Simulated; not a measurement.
# Tm2Ge4, r2SCAN: a self-consistent calculation at fixed positions

Program: an electronic-structure code (development build), plane waves with its own PAW datasets. The cell matches entry 4001134 of the Crystallography Open Database, at 0.997 times its volume per atom.

## Input

Lengths are in Å, energies in eV and positions fractional. Keys for the starting density, mixing and convergence are left out.

```yaml
crystal:
  lattice:
    - [3.992914, 0.0, 0.0]
    - [1.996457, -7.851465, 0.0]
    - [0.0, 0.0, -3.856453]
  atoms:
    - { symbol: Tm, position: [0.10358, 0.79284, 0.75] }
    - { symbol: Tm, position: [0.89642, 0.20716, 0.25] }
    - { symbol: Ge, position: [0.7473, 0.5054, 0.75] }
    - { symbol: Ge, position: [0.2527, 0.4946, 0.25] }
    - { symbol: Ge, position: [0.44727, 0.10546, 0.75] }
    - { symbol: Ge, position: [0.55273, 0.89454, 0.25] }
kpoints:
  mp_grid: { grid: [5, 3, 5], shift: [0.0, 0.0, 0.0] }
magnetization:
  spin_polarized: false
scf:
  occupations: { method: fermi_dirac }
  lower_state_search: standard
hamiltonian:
  pseudopotentials: { kind: paw }
  xc: r2scan
basis:
  ecutwfc: 500
```

## Result

- Free energy: -43058.4897 eV per cell, -7176.4150 eV per atom (its zero depends on the PAW datasets)
- Energy extrapolated to zero smearing: -43058.1836 eV per cell
- Valence electrons: 102
- k-points at the start of the run: 24
- Spin: not polarised

Electrons near each atom are the smooth valence density's integral over a sphere (radii in Å: Tm 1.40, Ge 1.40). The spheres may overlap, only waves up to 11 Å⁻¹ are summed, and the values aren't ionic charges.

| Atom | Electrons |
|---|---|
| Tm 1 | 20.97 |
| Tm 2 | 20.97 |
| Ge 3 | 12.89 |
| Ge 4 | 12.89 |
| Ge 5 | 13.16 |
| Ge 6 | 13.16 |

Long-wave Fourier components of the smooth valence density, as its integral over the cell times exp(-iG·r), in electrons:

| h k l | d, Å | Re | Im |
|---|---|---|---|
| 0 1 0 | 7.851 | 5.88 | 0.00 |
| 0 2 0 | 3.926 | -3.55 | 0.00 |
| 1 0 0 | 3.870 | 7.28 | 0.00 |
| 1 1 0 | 3.870 | 7.28 | 0.00 |
| 0 1 1 | 3.461 | -20.5 | 0.00 |
| 0 1 -1 | 3.461 | 20.5 | 0.00 |
| 1 2 0 | 3.175 | -22.0 | 0.00 |
| 1 -1 0 | 3.175 | -22.0 | 0.00 |
| 0 2 1 | 2.751 | 3.87 | 0.00 |
| 0 2 -1 | 2.751 | -3.87 | 0.00 |
| 1 0 1 | 2.732 | 5.67 | 0.00 |
| 1 0 -1 | 2.732 | -5.67 | 0.00 |
| 1 1 1 | 2.732 | -5.67 | 0.00 |
| 1 1 -1 | 2.732 | 5.67 | 0.00 |

This state isn't known to be the ground state.
